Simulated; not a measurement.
# CaO2Rh, CAM-B3LYP: a self-consistent calculation at fixed positions

Program: an electronic-structure code (development build), plane waves with its own PAW datasets. The cell is a known structure type with other elements put in, then strained and with its atoms displaced. It was generated, and needn't be a real material.

## Input

Lengths are in Å, energies in eV and positions fractional. Keys for the starting density, mixing and convergence are left out.

```yaml
crystal:
  lattice:
    - [3.100576, -0.049126, 0.016079]
    - [-1.592832, 2.794319, -0.018046]
    - [0.055234, -1.865811, 5.419669]
  atoms:
    - { symbol: Ca, position: [0.998788, 0.071929, 0.033672] }
    - { symbol: O, position: [0.206719, 0.473587, 0.694431] }
    - { symbol: O, position: [0.815856, 0.526357, 0.274369] }
    - { symbol: Rh, position: [0.5461, 0.005536, 0.481776] }
kpoints:
  mp_grid: { grid: [5, 5, 2], shift: [0, 0, 0] }
magnetization:
  spin_polarized: false
scf:
  occupations: { method: fermi_dirac }
hamiltonian:
  pseudopotentials: { kind: paw }
  xc: cam_b3lyp
basis:
  ecutwfc: 420
```

## Result

The hybrid ran on the mesh above. Its free energy and density were then corrected to a 7×7×4 mesh, by adding the change that a BLYP run showed between the two meshes.

- Free energy: -9380.6523 eV per cell, -2345.1631 eV per atom (its zero depends on the PAW datasets)
- Valence electrons: 39
- k-points at the start of the run: 26
- Spin: not polarised

Electrons near each atom are the smooth valence density's integral over a sphere (radii in Å: Ca 1.40, O 0.95, Rh 1.40). The spheres may overlap, only waves up to 11 Å⁻¹ are summed, and the values aren't ionic charges.

| Atom | Electrons |
|---|---|
| Ca 1 | 8.86 |
| O 2 | 5.72 |
| O 3 | 5.83 |
| Rh 4 | 16.48 |

Long-wave Fourier components of the smooth valence density, as its integral over the cell times exp(-iG·r), in electrons:

| h k l | d, Å | Re | Im |
|---|---|---|---|
| 0 0 1 | 5.413 | -9.38 | -3.59 |
| 0 1 -1 | 2.732 | -3.98 | 0.15 |
| 0 0 2 | 2.706 | 6.81 | -1.34 |
| 1 -1 0 | 2.697 | -6.26 | 4.81 |
| 1 0 0 | 2.636 | -1.34 | 2.58 |
| 0 1 0 | 2.615 | 5.87 | -2.50 |
| 1 -1 1 | 2.607 | 6.72 | -0.28 |
| 1 0 -1 | 2.532 | 5.30 | -1.22 |
| 0 1 -2 | 2.295 | 18.9 | -3.61 |
| 1 -1 -1 | 2.259 | 17.6 | -1.48 |
| 1 0 1 | 2.236 | 17.9 | -2.05 |
| 1 -1 2 | 2.107 | 0.52 | 0.85 |
| 0 1 1 | 2.100 | -1.74 | -2.68 |
| 1 0 -2 | 2.057 | -1.78 | 4.75 |

This state isn't known to be the ground state.
